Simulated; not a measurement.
# NbRb, r2SCAN: a self-consistent calculation at fixed positions

Program: an electronic-structure code (development build), plane waves with its own PAW datasets. The system is an isolated atom, molecule or cluster in a periodic box.

## Input

Lengths are in Å, energies in eV and positions fractional. Keys for the starting density, mixing and convergence are left out.

```yaml
crystal:
  lattice:
    - [15.591731, 0.0, 0.0]
    - [0.0, 10.751148, 0.0]
    - [0.0, 0.0, 10.732523]
  atoms:
    - { symbol: Nb, position: [0.658848454, 0.499331026, 0.532187232], spin: 5.0 }
    - { symbol: Rb, position: [0.341151546, 0.500668974, 0.467812768], spin: -1.0 }
kpoints:
  mp_grid: { grid: [1, 1, 1], shift: [0.0, 0.0, 0.0] }
magnetization:
  spin_polarized: true
scf:
  occupations: { method: fermi_dirac }
hamiltonian:
  pseudopotentials: { kind: paw }
  xc: r2scan
basis:
  ecutwfc: 500
```

## Result

- Free energy: -7834.8081 eV per cell, -3917.4041 eV per atom (its zero depends on the PAW datasets)
- Energy extrapolated to zero smearing: -7834.7426 eV per cell
- Valence electrons: 22
- k-points at the start of the run: 1
- Spin: collinear
- Total spin moment of the cell: about 4.4 μB

Electrons near each atom are the smooth valence density's integral over a sphere (radii in Å: Nb 1.40, Rb 1.40). The spheres may overlap, only waves up to 11 Å⁻¹ are summed, and the values aren't ionic charges. The spin moments are the program's own, from other spheres that don't overlap.

| Atom | Electrons | Spin moment, μB |
|---|---|---|
| Nb 1 | 11.14 | 4.59 |
| Rb 2 | 7.42 | -0.21 |

Long-wave Fourier components of the smooth valence density, as its integral over the cell times exp(-iG·r), in electrons:

| h k l | d, Å | Re | Im |
|---|---|---|---|
| 1 0 0 | 15.592 | -11.6 | 3.61 |
| 0 1 0 | 10.751 | -20.4 | -0.02 |
| 0 0 1 | 10.732 | -20.0 | 0.85 |
| 1 1 0 | 8.851 | 10.9 | -3.50 |
| 1 -1 0 | 8.851 | 10.7 | -3.51 |
| 1 0 1 | 8.841 | 7.25 | -3.89 |
| 1 0 -1 | 8.841 | 13.9 | -2.97 |
| 2 0 0 | 7.796 | -7.78 | -3.74 |
| 0 1 1 | 7.596 | 18.7 | -0.79 |
| 0 1 -1 | 7.596 | 18.8 | 0.85 |
| 1 1 1 | 6.828 | -6.85 | 3.69 |
| 1 1 -1 | 6.828 | -13.1 | 2.87 |
| 1 -1 1 | 6.828 | -6.73 | 3.77 |
| 1 -1 -1 | 6.828 | -12.9 | 2.83 |

This state isn't known to be the ground state.
